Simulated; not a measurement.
# Au4Sn4, a composed functional: a self-consistent calculation at fixed positions

Program: an electronic-structure code (development build), plane waves with its own PAW datasets. The cell is a known structure type with other elements put in, then strained and with its atoms displaced. It was generated, and needn't be a real material.

## Input

Lengths are in Å, energies in eV and positions fractional. Keys for the starting density, mixing and convergence are left out.

```yaml
crystal:
  lattice:
    - [5.561907, -0.077243, -0.092359]
    - [-0.077243, 5.083135, 0.065119]
    - [-0.092359, 0.065119, 5.227489]
  atoms:
    - { symbol: Au, position: [0.12075, 0.125031, 0.132692] }
    - { symbol: Au, position: [0.343217, 0.844146, 0.634126] }
    - { symbol: Au, position: [0.649292, 0.34907, 0.859149] }
    - { symbol: Au, position: [0.870077, 0.645301, 0.349128] }
    - { symbol: Sn, position: [0.837076, 0.844294, 0.840704] }
    - { symbol: Sn, position: [0.663019, 0.130091, 0.326674] }
    - { symbol: Sn, position: [0.347234, 0.653764, 0.171059] }
    - { symbol: Sn, position: [0.165729, 0.343535, 0.652793] }
kpoints:
  mp_grid: { grid: [3, 4, 4], shift: [0.5, 0.5, 0.5] }
magnetization:
  spin_polarized: false
scf:
  occupations: { method: fermi_dirac, width: 0.0175 }
  lower_state_search: "off"
hamiltonian:
  pseudopotentials: { kind: paw }
  xc:
    exchange: { pbe: { weight: 1.0, kappa: 0.791, mu: 0.2316 } }
    correlation: { pbe: { weight: 1.0, beta: 0.0745 } }
basis:
  ecutwfc: 420
```

## Result

- Free energy: -76774.1581 eV per cell, -9596.7698 eV per atom (its zero depends on the PAW datasets)
- Energy extrapolated to zero smearing: -76774.1580 eV per cell
- Valence electrons: 132
- k-points at the start of the run: 24
- Spin: not polarised

Electrons near each atom are the smooth valence density's integral over a sphere (radii in Å: Au 1.40, Sn 1.40). The spheres may overlap, only waves up to 11 Å⁻¹ are summed, and the values aren't ionic charges.

| Atom | Electrons |
|---|---|
| Au 1 | 18.07 |
| Au 2 | 18.06 |
| Au 3 | 18.02 |
| Au 4 | 18.05 |
| Sn 5 | 12.47 |
| Sn 6 | 12.43 |
| Sn 7 | 12.42 |
| Sn 8 | 12.42 |

Long-wave Fourier components of the smooth valence density, as its integral over the cell times exp(-iG·r), in electrons:

| h k l | d, Å | Re | Im |
|---|---|---|---|
| 1 0 0 | 5.558 | 3.54 | 0.53 |
| 0 0 1 | 5.224 | 0.67 | -1.69 |
| 0 1 0 | 5.080 | 2.45 | 2.62 |
| 1 0 -1 | 3.872 | -0.64 | 13.9 |
| 1 -1 0 | 3.804 | -1.05 | -6.44 |
| 1 0 1 | 3.744 | 2.06 | -5.55 |
| 1 1 0 | 3.698 | 4.27 | -6.55 |
| 0 1 1 | 3.688 | 3.88 | -13.4 |
| 0 1 -1 | 3.598 | -0.77 | -9.83 |
| 1 -1 -1 | 3.138 | 16.2 | 1.28 |
| 1 1 -1 | 3.025 | 16.7 | -4.30 |
| 1 -1 1 | 3.016 | 18.4 | -3.63 |
| 1 1 1 | 3.012 | 17.7 | 1.87 |
| 2 0 0 | 2.779 | -20.9 | 0.16 |

This state isn't known to be the ground state.
